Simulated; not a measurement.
# CaSnSi2O6, PBE with spin-orbit coupling: a self-consistent calculation at fixed positions

Program: an electronic-structure code (development build), plane waves with its own PAW datasets. The cell is a known structure type with other elements put in, at an estimated volume. It was generated, and needn't be a real material.

## Input

Lengths are in Å, energies in eV and positions fractional. Keys for the starting density, mixing and convergence are left out.

```yaml
crystal:
  lattice:
    - [2.582232, 4.472555, 0.0]
    - [-2.582232, 4.472555, 0.0]
    - [-2.582232, 1.490848, 5.698132]
  atoms:
    - { symbol: Ca, position: [0.0, 0.0, 0.0] }
    - { symbol: Sn, position: [0.5, 0.0, 0.5] }
    - { symbol: Si, position: [0.2395, 0.521, 0.7185] }
    - { symbol: Si, position: [0.7605, 0.479, 0.2815] }
    - { symbol: O, position: [0.508, 0.219, 0.7251] }
    - { symbol: O, position: [0.273, 0.7829, 0.7251] }
    - { symbol: O, position: [0.9441, 0.5479, 0.7251] }
    - { symbol: O, position: [0.492, 0.781, 0.2749] }
    - { symbol: O, position: [0.727, 0.2171, 0.2749] }
    - { symbol: O, position: [0.0559, 0.4521, 0.2749] }
kpoints:
  mp_grid: { grid: [4, 5, 3], shift: [0.5, 0.5, 0.5] }
magnetization:
  noncollinear: true
  spin_orbit: true
scf:
  occupations: { method: fermi_dirac }
hamiltonian:
  pseudopotentials: { kind: paw_fr }
  xc: pbe
basis:
  ecutwfc: 420
```

## Result

- Free energy: -12521.8875 eV per cell, -1252.1887 eV per atom (its zero depends on the PAW datasets)
- Energy extrapolated to zero smearing: -12521.8856 eV per cell
- Valence electrons: 68
- k-points at the start of the run: 30
- Spin: spinor wavefunctions, with every site's spin moment under 0.01 μB

Electrons near each atom are the smooth valence density's integral over a sphere (radii in Å: Ca 1.40, Sn 1.40, Si 1.40, O 0.95). The spheres may overlap, only waves up to 11 Å⁻¹ are summed, and the values aren't ionic charges.

| Atom | Electrons |
|---|---|
| Ca 1 | 8.35 |
| Sn 2 | 12.50 |
| Si 3 | 8.73 |
| Si 4 | 8.73 |
| O 5 | 5.96 |
| O 6 | 5.96 |
| O 7 | 5.96 |
| O 8 | 5.96 |
| O 9 | 5.96 |
| O 10 | 5.96 |

Long-wave Fourier components of the smooth valence density, as its integral over the cell times exp(-iG·r), in electrons:

| h k l | d, Å | Re | Im |
|---|---|---|---|
| 0 0 1 | 5.698 | -9.83 | 0.00 |
| 0 1 1 | 4.327 | -5.19 | 0.00 |
| 1 0 0 | 4.327 | -5.19 | 0.00 |
| 1 1 0 | 4.327 | -5.19 | 0.00 |
| 0 1 0 | 3.963 | 7.47 | 0.00 |
| 1 0 -1 | 3.963 | 7.47 | 0.00 |
| 1 1 1 | 3.963 | 7.47 | 0.00 |
| 0 1 2 | 3.090 | 21.9 | 0.00 |
| 1 0 1 | 3.090 | 21.9 | 0.00 |
| 1 1 -1 | 3.090 | 21.9 | 0.00 |
| 0 0 2 | 2.849 | -13.8 | 0.00 |
| 0 1 -1 | 2.716 | 1.29 | 0.00 |
| 1 0 -2 | 2.716 | 1.29 | 0.00 |
| 1 1 2 | 2.716 | 1.29 | 0.00 |

This state isn't known to be the ground state.
